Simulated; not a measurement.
# Sn2Zr2F12, r2SCAN: a self-consistent calculation at fixed positions

Program: an electronic-structure code (development build), plane waves with its own PAW datasets. The cell matches entry 1567866 of the Crystallography Open Database, at 1.027 times its volume per atom.

## Input

Lengths are in Å, energies in eV and positions fractional. Keys for the starting density, mixing and convergence are left out.

```yaml
crystal:
  lattice:
    - [6.67164, 0.0, 0.0]
    - [0.0, 5.297738, 0.0]
    - [-2.896829, 0.0, 6.434022]
  atoms:
    - { symbol: Sn, position: [0.75, 0.031, 0.25] }
    - { symbol: Sn, position: [0.25, 0.969, 0.75] }
    - { symbol: Zr, position: [0.75, 0.48265, 0.75] }
    - { symbol: Zr, position: [0.25, 0.51735, 0.25] }
    - { symbol: F, position: [0.6795, 0.205, 0.9173] }
    - { symbol: F, position: [0.8205, 0.205, 0.5827] }
    - { symbol: F, position: [0.3205, 0.795, 0.0827] }
    - { symbol: F, position: [0.1795, 0.795, 0.4173] }
    - { symbol: F, position: [0.9184, 0.6849, 0.0332] }
    - { symbol: F, position: [0.5816, 0.6849, 0.4668] }
    - { symbol: F, position: [0.0816, 0.3151, 0.9668] }
    - { symbol: F, position: [0.4184, 0.3151, 0.5332] }
    - { symbol: F, position: [0.5101, 0.6842, 0.8082] }
    - { symbol: F, position: [0.9899, 0.6842, 0.6918] }
    - { symbol: F, position: [0.4899, 0.3158, 0.1918] }
    - { symbol: F, position: [0.0101, 0.3158, 0.3082] }
kpoints:
  mp_grid: { grid: [3, 4, 3], shift: [0.0, 0.5, 0.5] }
magnetization:
  spin_polarized: false
scf:
  occupations: { method: fermi_dirac }
  lower_state_search: "off"
hamiltonian:
  pseudopotentials: { kind: paw }
  xc: r2scan
basis:
  ecutwfc: 500
```

## Result

- Free energy: -30204.4936 eV per cell, -1887.7809 eV per atom (its zero depends on the PAW datasets)
- Energy extrapolated to zero smearing: -30204.4936 eV per cell
- Valence electrons: 136
- k-points at the start of the run: 10
- Spin: not polarised

Electrons near each atom are the smooth valence density's integral over a sphere (radii in Å: Sn 1.40, Zr 1.40, F 0.96). The spheres may overlap, only waves up to 11 Å⁻¹ are summed, and the values aren't ionic charges.

| Atom | Electrons |
|---|---|
| Sn 1 | 11.91 |
| Sn 2 | 11.91 |
| Zr 3 | 10.05 |
| Zr 4 | 10.05 |
| F 5 | 6.75 |
| F 6 | 6.75 |
| F 7 | 6.75 |
| F 8 | 6.75 |
| F 9 | 6.76 |
| F 10 | 6.76 |
| F 11 | 6.76 |
| F 12 | 6.76 |
| F 13 | 6.76 |
| F 14 | 6.76 |
| F 15 | 6.76 |
| F 16 | 6.76 |

Long-wave Fourier components of the smooth valence density, as its integral over the cell times exp(-iG·r), in electrons:

| h k l | d, Å | Re | Im |
|---|---|---|---|
| 1 0 -1 | 5.754 | 9.46 | 0.00 |
| 0 1 0 | 5.298 | -9.37 | 0.00 |
| 0 1 1 | 4.090 | -6.62 | 0.00 |
| 0 1 -1 | 4.090 | 6.62 | 0.00 |
| 1 1 0 | 3.995 | 14.0 | 0.00 |
| 1 -1 0 | 3.995 | -14.0 | 0.00 |
| 1 1 -1 | 3.897 | -37.2 | 0.00 |
| 1 -1 -1 | 3.897 | -37.2 | 0.00 |
| 1 0 1 | 3.723 | -1.95 | 0.00 |
| 0 0 2 | 3.217 | -13.8 | 0.00 |
| 1 1 1 | 3.046 | 17.9 | 0.00 |
| 1 -1 1 | 3.046 | 17.9 | 0.00 |
| 2 0 0 | 3.042 | -8.44 | 0.00 |
| 1 1 -2 | 2.920 | -15.1 | 0.00 |

This state isn't known to be the ground state.
